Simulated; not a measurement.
# SmBa2SbO6, PBE: a self-consistent calculation at fixed positions

Program: an electronic-structure code (development build), plane waves with its own PAW datasets. The cell is a slab in vacuum. It was generated, and needn't be a real material.

## Input

Lengths are in Å, energies in eV and positions fractional. Keys for the starting density, mixing and convergence are left out.

```yaml
crystal:
  lattice:
    - [5.981383, 0.0, 0.0]
    - [-0.008672, 8.590079, 0.0]
    - [0.0, 0.0, 13.669498]
  atoms:
    - { symbol: Sm, position: [0.381409, 0.870326, 0.16757] }
    - { symbol: Ba, position: [0.881383, 0.626048, 0.167504] }
    - { symbol: Ba, position: [0.891806, 0.125027, 0.168871] }
    - { symbol: Sb, position: [0.377266, 0.378785, 0.167877] }
    - { symbol: O, position: [0.114651, 0.882637, 0.053277] }
    - { symbol: O, position: [0.619781, 0.38149, 0.070509] }
    - { symbol: O, position: [0.141478, 0.386227, 0.065146] }
    - { symbol: O, position: [0.648089, 0.884477, 0.053327] }
    - { symbol: O, position: [0.392916, 0.617608, 0.165703] }
    - { symbol: O, position: [0.383335, 0.14415, 0.166595] }
kpoints:
  mp_grid: { grid: [3, 2, 1], shift: [0.5, 0.5, 0.0] }
magnetization:
  spin_polarized: false
scf:
  occupations: { method: fermi_dirac }
  lower_state_search: "off"
hamiltonian:
  pseudopotentials: { kind: paw }
  xc: pbe
basis:
  ecutwfc: 420
```

## Result

- Free energy: -30027.8906 eV per cell, -3002.7891 eV per atom (its zero depends on the PAW datasets)
- Energy extrapolated to zero smearing: -30027.5369 eV per cell
- Valence electrons: 87
- k-points at the start of the run: 3
- Spin: not polarised

Electrons near each atom are the smooth valence density's integral over a sphere (radii in Å: Sm 1.40, Ba 1.40, Sb 1.40, O 0.95). The spheres may overlap, only waves up to 11 Å⁻¹ are summed, and the values aren't ionic charges.

| Atom | Electrons |
|---|---|
| Sm 1 | 13.90 |
| Ba 2 | 7.31 |
| Ba 3 | 7.30 |
| Sb 4 | 13.58 |
| O 5 | 5.39 |
| O 6 | 5.52 |
| O 7 | 5.51 |
| O 8 | 5.39 |
| O 9 | 5.63 |
| O 10 | 5.60 |

Long-wave Fourier components of the smooth valence density, as its integral over the cell times exp(-iG·r), in electrons:

| h k l | d, Å | Re | Im |
|---|---|---|---|
| 0 0 1 | 13.669 | 52.6 | -60.9 |
| 0 1 0 | 8.590 | -0.80 | 0.32 |
| 0 1 1 | 7.273 | -0.58 | 2.01 |
| 0 1 -1 | 7.273 | 0.44 | -0.87 |
| 0 0 2 | 6.835 | -10.4 | -62.4 |
| 1 0 0 | 5.981 | -16.5 | -15.7 |
| 1 0 1 | 5.480 | -21.4 | 6.99 |
| 1 0 -1 | 5.480 | 5.67 | -22.0 |
| 0 1 2 | 5.348 | 0.78 | 2.82 |
| 0 1 -2 | 5.348 | 2.09 | -0.67 |
| 1 -1 0 | 4.911 | 3.08 | 0.88 |
| 1 1 0 | 4.906 | 0.53 | 2.01 |
| 1 -1 1 | 4.622 | 2.68 | -1.35 |
| 1 -1 -1 | 4.622 | 1.52 | 2.33 |

This state isn't known to be the ground state.
